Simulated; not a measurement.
# YPd2Sn, HSE06: a self-consistent calculation at fixed positions

Program: an electronic-structure code (development build), plane waves with its own PAW datasets. The cell is strained, with displaced atoms. It was generated, and needn't be a real material.

## Input

Lengths are in Å, energies in eV and positions fractional. Keys for the starting density, mixing and convergence are left out.

```yaml
crystal:
  lattice:
    - [0.047688, 3.315046, 3.137811]
    - [3.302533, 0.009882, 3.175618]
    - [3.374165, 3.424485, -0.06175]
  atoms:
    - { symbol: "Y", position: [0.488287, 0.505545, 0.512253] }
    - { symbol: Pd, position: [0.228386, 0.263363, 0.25736], spin: 1.0 }
    - { symbol: Pd, position: [0.762172, 0.741738, 0.73831], spin: 1.0 }
    - { symbol: Sn, position: [0.988991, 0.998556, 0.002788] }
kpoints:
  mp_grid: { grid: [3, 3, 3], shift: [0, 0, 0] }
magnetization:
  spin_polarized: true
scf:
  occupations: { method: fermi_dirac }
hamiltonian:
  pseudopotentials: { kind: paw }
  xc: hse06
basis:
  ecutwfc: 420
```

## Result

The hybrid ran on the mesh above. Its free energy and density were then corrected to a 5×5×5 mesh, by adding the change that a PBE run showed between the two meshes.

- Free energy: -23833.8404 eV per cell, -5958.4601 eV per atom (its zero depends on the PAW datasets)
- Valence electrons: 61
- k-points at the start of the run: 14
- Spin: collinear, with every site's spin moment under 0.01 μB

Electrons near each atom are the smooth valence density's integral over a sphere (radii in Å: Y 1.40, Pd 1.40, Sn 1.40). The spheres may overlap, only waves up to 11 Å⁻¹ are summed, and the values aren't ionic charges.

| Atom | Electrons |
|---|---|
| Y 1 | 9.04 |
| Pd 2 | 17.50 |
| Pd 3 | 17.50 |
| Sn 4 | 12.41 |

Long-wave Fourier components of the smooth valence density, as the integral over the cell of the density times exp(-iG·r), in electrons:

| h k l | d, Å | Re | Im |
|---|---|---|---|
| 0 0 1 | 3.887 | 1.47 | 0.33 |
| 1 1 1 | 3.789 | 3.68 | 0.86 |
| 0 1 0 | 3.779 | 1.24 | 0.35 |
| 1 0 0 | 3.721 | 5.97 | 0.27 |
| 1 0 1 | 3.362 | -10.5 | -0.66 |
| 0 1 1 | 3.313 | -10.3 | -0.68 |
| 1 1 0 | 3.187 | -10.4 | 0.56 |
| 1 1 2 | 2.403 | 29.2 | 0.61 |
| 0 1 -1 | 2.348 | 28.5 | -0.22 |
| 1 -1 0 | 2.319 | 27.7 | 1.58 |
| 1 0 -1 | 2.304 | 27.5 | 1.36 |
| 1 2 1 | 2.289 | 27.5 | 0.37 |
| 2 1 1 | 2.279 | 27.2 | 1.92 |
| 1 0 2 | 2.054 | 2.60 | 0.43 |

This state isn't known to be the ground state.
